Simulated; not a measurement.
# SmRu2Pb2, a composed functional: a self-consistent calculation at fixed positions

Program: an electronic-structure code (development build), plane waves with its own PAW datasets. The system is an isolated atom, molecule or cluster in a periodic box.

## Input

Lengths are in Å, energies in eV and positions fractional. Keys for the starting density, mixing and convergence are left out.

```yaml
crystal:
  lattice:
    - [12.103645, 0.0, 0.0]
    - [0.0, 14.713055, 0.0]
    - [0.0, 0.0, 12.962488]
  atoms:
    - { symbol: Sm, position: [0.517968444, 0.558301775, 0.391164978] }
    - { symbol: Ru, position: [0.564423208, 0.437016896, 0.573977461] }
    - { symbol: Pb, position: [0.418921032, 0.558985443, 0.608835022] }
    - { symbol: Pb, position: [0.566213064, 0.344623965, 0.396738024] }
    - { symbol: Ru, position: [0.581078968, 0.655376035, 0.581940452] }
kpoints:
  mp_grid: { grid: [1, 1, 1], shift: [0.0, 0.0, 0.0] }
magnetization:
  spin_polarized: false
scf:
  occupations: { method: fermi_dirac }
hamiltonian:
  pseudopotentials: { kind: paw }
  xc: { exchange: r2scan, correlation: pbesol }
basis:
  ecutwfc: 500
```

## Result

- Free energy: -43920.1346 eV per cell, -8784.0269 eV per atom (its zero depends on the PAW datasets)
- Energy extrapolated to zero smearing: -43920.0178 eV per cell
- Valence electrons: 76
- k-points at the start of the run: 1
- Spin: not polarised

Electrons near each atom are the smooth valence density's integral over a sphere (radii in Å: Sm 1.40, Ru 1.40, Pb 1.40). The spheres may overlap, only waves up to 11 Å⁻¹ are summed, and the values aren't ionic charges.

| Atom | Electrons |
|---|---|
| Sm 1 | 13.76 |
| Ru 2 | 14.93 |
| Pb 3 | 12.26 |
| Pb 4 | 12.01 |
| Ru 5 | 14.93 |

Long-wave Fourier components of the smooth valence density, as its integral over the cell times exp(-iG·r), in electrons:

| h k l | d, Å | Re | Im |
|---|---|---|---|
| 0 1 0 | 14.713 | -57.9 | 5.99 |
| 0 0 1 | 12.963 | -60.6 | 5.64 |
| 1 0 0 | 12.104 | -66.7 | 14.2 |
| 0 1 1 | 9.726 | 36.2 | -10.2 |
| 0 1 -1 | 9.726 | 56.0 | 0.41 |
| 1 1 0 | 9.347 | 53.3 | -13.2 |
| 1 -1 0 | 9.347 | 48.8 | -3.29 |
| 1 0 1 | 8.847 | 55.3 | -15.9 |
| 1 0 -1 | 8.847 | 51.2 | -8.59 |
| 1 1 1 | 7.582 | -35.9 | 12.3 |
| 1 1 -1 | 7.582 | -48.2 | 10.5 |
| 1 -1 1 | 7.582 | -49.3 | 9.55 |
| 1 -1 -1 | 7.582 | -29.2 | -2.94 |
| 0 2 0 | 7.356 | 19.9 | -9.32 |

This state isn't known to be the ground state.
